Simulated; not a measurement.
# PtK2Cl6, BLYP: a self-consistent calculation at fixed positions

Program: an electronic-structure code (development build), plane waves with its own PAW datasets. The cell matches entry 2105519 of the Crystallography Open Database, at 1.004 times its volume per atom.

## Input

Lengths are in Å, energies in eV and positions fractional. Keys for the starting density, mixing and convergence are left out.

```yaml
crystal:
  lattice:
    - [0.0, 4.88296241, 4.88296241]
    - [4.88296241, 0.0, 4.88296241]
    - [4.88296241, 4.88296241, 0.0]
  atoms:
    - { symbol: Pt, position: [0.0, 0.0, 0.0] }
    - { symbol: K, position: [0.25, 0.25, 0.25] }
    - { symbol: K, position: [0.75, 0.75, 0.75] }
    - { symbol: Cl, position: [0.76277, 0.23723, 0.23723] }
    - { symbol: Cl, position: [0.23723, 0.76277, 0.23723] }
    - { symbol: Cl, position: [0.23723, 0.76277, 0.76277] }
    - { symbol: Cl, position: [0.76277, 0.23723, 0.76277] }
    - { symbol: Cl, position: [0.23723, 0.23723, 0.76277] }
    - { symbol: Cl, position: [0.76277, 0.76277, 0.23723] }
kpoints:
  mp_grid: { grid: [3, 3, 3], shift: [0.0, 0.0, 0.0] }
magnetization:
  spin_polarized: false
scf:
  occupations: { method: gaussian, width: 0.0123 }
  lower_state_search: "off"
hamiltonian:
  pseudopotentials: { kind: paw }
  xc: blyp
basis:
  ecutwfc: 420
```

## Result

- Free energy: -22154.4741 eV per cell, -2461.6082 eV per atom (its zero depends on the PAW datasets)
- Energy extrapolated to zero smearing: -22154.4741 eV per cell
- Valence electrons: 78
- k-points at the start of the run: 4
- Spin: not polarised

Electrons near each atom are the smooth valence density's integral over a sphere (radii in Å: Pt 1.40, K 1.40, Cl 1.28). The spheres may overlap, only waves up to 11 Å⁻¹ are summed, and the values aren't ionic charges.

| Atom | Electrons |
|---|---|
| Pt 1 | 17.21 |
| K 2 | 7.79 |
| K 3 | 7.79 |
| Cl 4 | 6.25 |
| Cl 5 | 6.25 |
| Cl 6 | 6.25 |
| Cl 7 | 6.25 |
| Cl 8 | 6.25 |
| Cl 9 | 6.25 |

Long-wave Fourier components of the smooth valence density, as its integral over the cell times exp(-iG·r), in electrons:

| h k l | d, Å | Re | Im |
|---|---|---|---|
| 0 0 1 | 5.638 | 18.0 | 0.00 |
| 0 1 0 | 5.638 | 18.0 | 0.00 |
| 1 0 0 | 5.638 | 18.0 | 0.00 |
| 1 1 1 | 5.638 | 18.0 | 0.00 |
| 0 1 1 | 4.883 | 11.6 | 0.00 |
| 1 0 1 | 4.883 | 11.6 | 0.00 |
| 1 1 0 | 4.883 | 11.6 | 0.00 |
| 0 1 -1 | 3.453 | 14.9 | 0.00 |
| 1 0 -1 | 3.453 | 14.9 | 0.00 |
| 1 1 2 | 3.453 | 14.9 | 0.00 |
| 1 2 1 | 3.453 | 14.9 | 0.00 |
| 1 -1 0 | 3.453 | 14.9 | 0.00 |
| 2 1 1 | 3.453 | 14.9 | 0.00 |
| 0 1 2 | 2.945 | 10.0 | 0.00 |

This state isn't known to be the ground state.
